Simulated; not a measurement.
# Br6Pr2Cl, PBEsol: a self-consistent calculation at fixed positions

Program: an electronic-structure code (development build), plane waves with its own PAW datasets. The cell is a crystal's, with a point defect. It was generated, and needn't be a real material.

## Input

Lengths are in Å, energies in eV and positions fractional. Keys for the starting density, mixing and convergence are left out.

```yaml
crystal:
  lattice:
    - [4.181305, 7.069363, -0.00415]
    - [-4.050892, 6.994069, 0.016695]
    - [-0.011616, 0.004036, 4.462409]
  atoms:
    - { symbol: Br, position: [0.336376, 0.043321, 0.289913] }
    - { symbol: Br, position: [0.93587, 0.406577, 0.743268] }
    - { symbol: Br, position: [0.575389, 0.327199, 0.213221] }
    - { symbol: Br, position: [0.696429, 0.906808, 0.751762] }
    - { symbol: Br, position: [0.056677, 0.591638, 0.280718] }
    - { symbol: Br, position: [0.349956, 0.696505, 0.686933] }
    - { symbol: Pr, position: [0.630332, 0.6934, 0.284526] }
    - { symbol: Pr, position: [0.342485, 0.324203, 0.795789] }
    - { symbol: Cl, position: [0.051177, 0.023653, 0.446574] }
kpoints:
  mp_grid: { grid: [3, 3, 4], shift: [0.0, 0.0, 0.0] }
magnetization:
  spin_polarized: false
scf:
  occupations: { method: fermi_dirac, width: 0.0165 }
  lower_state_search: "off"
hamiltonian:
  pseudopotentials: { kind: paw }
  xc: pbesol
basis:
  ecutwfc: 420
```

## Result

- Free energy: -31172.8562 eV per cell, -3463.6507 eV per atom (its zero depends on the PAW datasets)
- Energy extrapolated to zero smearing: -31172.8125 eV per cell
- Valence electrons: 75
- k-points at the start of the run: 19
- Spin: not polarised

Electrons near each atom are the smooth valence density's integral over a sphere (radii in Å: Br 1.40, Pr 1.40, Cl 1.28). The spheres may overlap, only waves up to 11 Å⁻¹ are summed, and the values aren't ionic charges.

| Atom | Electrons |
|---|---|
| Br 1 | 6.15 |
| Br 2 | 6.05 |
| Br 3 | 6.12 |
| Br 4 | 6.06 |
| Br 5 | 6.05 |
| Br 6 | 6.06 |
| Pr 7 | 10.33 |
| Pr 8 | 10.31 |
| Cl 9 | 6.11 |

Long-wave Fourier components of the smooth valence density, as its integral over the cell times exp(-iG·r), in electrons:

| h k l | d, Å | Re | Im |
|---|---|---|---|
| 1 0 0 | 7.161 | -9.93 | -4.39 |
| 0 1 0 | 7.047 | -6.35 | 1.58 |
| 1 1 0 | 7.031 | -9.80 | -2.06 |
| 0 0 1 | 4.462 | -7.18 | -1.84 |
| 1 -1 0 | 4.115 | 8.74 | 0.59 |
| 2 1 0 | 4.106 | 6.93 | -5.02 |
| 1 2 0 | 4.041 | 11.9 | -4.94 |
| 1 0 -1 | 3.793 | -9.61 | -0.37 |
| 1 0 1 | 3.781 | 0.83 | 2.76 |
| 0 1 1 | 3.779 | 2.19 | -7.04 |
| 1 1 1 | 3.771 | -11.8 | 4.86 |
| 1 1 -1 | 3.764 | 4.61 | 7.89 |
| 0 1 -1 | 3.761 | -11.4 | -3.04 |
| 2 0 0 | 3.581 | 2.47 | -1.35 |

This state isn't known to be the ground state.
